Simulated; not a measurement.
# Te2Rh, HSE06: a self-consistent calculation at fixed positions

Program: an electronic-structure code (development build), plane waves with its own PAW datasets. The cell is a known structure type with other elements put in, then strained and with its atoms displaced. It was generated, and needn't be a real material.

## Input

Lengths are in Å, energies in eV and positions fractional. Keys for the starting density, mixing and convergence are left out.

```yaml
crystal:
  lattice:
    - [1.980292, 3.451326, 0.031916]
    - [-2.042533, 3.487261, -0.018249]
    - [0.068763, 0.010815, 5.474036]
  atoms:
    - { symbol: Te, position: [0.300947, 0.355576, 0.741272], spin: 0.0 }
    - { symbol: Te, position: [0.676689, 0.656682, 0.266323], spin: 0.0 }
    - { symbol: Rh, position: [0.990725, 0.980221, 0.991849], spin: 1.0 }
kpoints:
  mp_grid: { grid: [3, 3, 2], shift: [0, 0, 0] }
magnetization:
  spin_polarized: true
scf:
  occupations: { method: fermi_dirac }
hamiltonian:
  pseudopotentials: { kind: paw }
  xc: hse06
basis:
  ecutwfc: 420
```

## Result

The hybrid ran on the mesh above. Its free energy and density were then corrected to a 5×5×4 mesh, by adding the change that a PBE run showed between the two meshes.

- Free energy: -20374.7555 eV per cell, -6791.5852 eV per atom (its zero depends on the PAW datasets)
- Valence electrons: 49
- k-points at the start of the run: 10
- Spin: collinear, with every site's spin moment under 0.01 μB

Electrons near each atom are the smooth valence density's integral over a sphere (radii in Å: Te 1.40, Rh 1.40). The spheres may overlap, only waves up to 11 Å⁻¹ are summed, and the values aren't ionic charges.

| Atom | Electrons |
|---|---|
| Te 1 | 14.04 |
| Te 2 | 14.00 |
| Rh 3 | 16.30 |

Long-wave Fourier components of the smooth valence density, as its integral over the cell times exp(-iG·r), in electrons:

| h k l | d, Å | Re | Im |
|---|---|---|---|
| 0 0 1 | 5.473 | 12.6 | 0.80 |
| 0 1 0 | 3.507 | -0.36 | 1.98 |
| 1 1 0 | 3.469 | 0.73 | 1.82 |
| 1 0 0 | 3.452 | 3.97 | 0.14 |
| 0 1 -1 | 2.979 | -3.51 | 1.00 |
| 1 0 1 | 2.952 | 28.0 | 1.98 |
| 1 1 1 | 2.936 | -4.52 | 2.34 |
| 0 1 1 | 2.926 | 25.8 | 0.89 |
| 1 1 -1 | 2.924 | 26.5 | 2.29 |
| 1 0 -1 | 2.889 | -5.67 | -1.45 |
| 0 0 2 | 2.736 | -7.12 | 1.83 |
| 0 1 -2 | 2.178 | 17.0 | 0.27 |
| 1 0 2 | 2.170 | 10.4 | 1.27 |
| 1 1 2 | 2.153 | 15.7 | 1.97 |

This state isn't known to be the ground state.
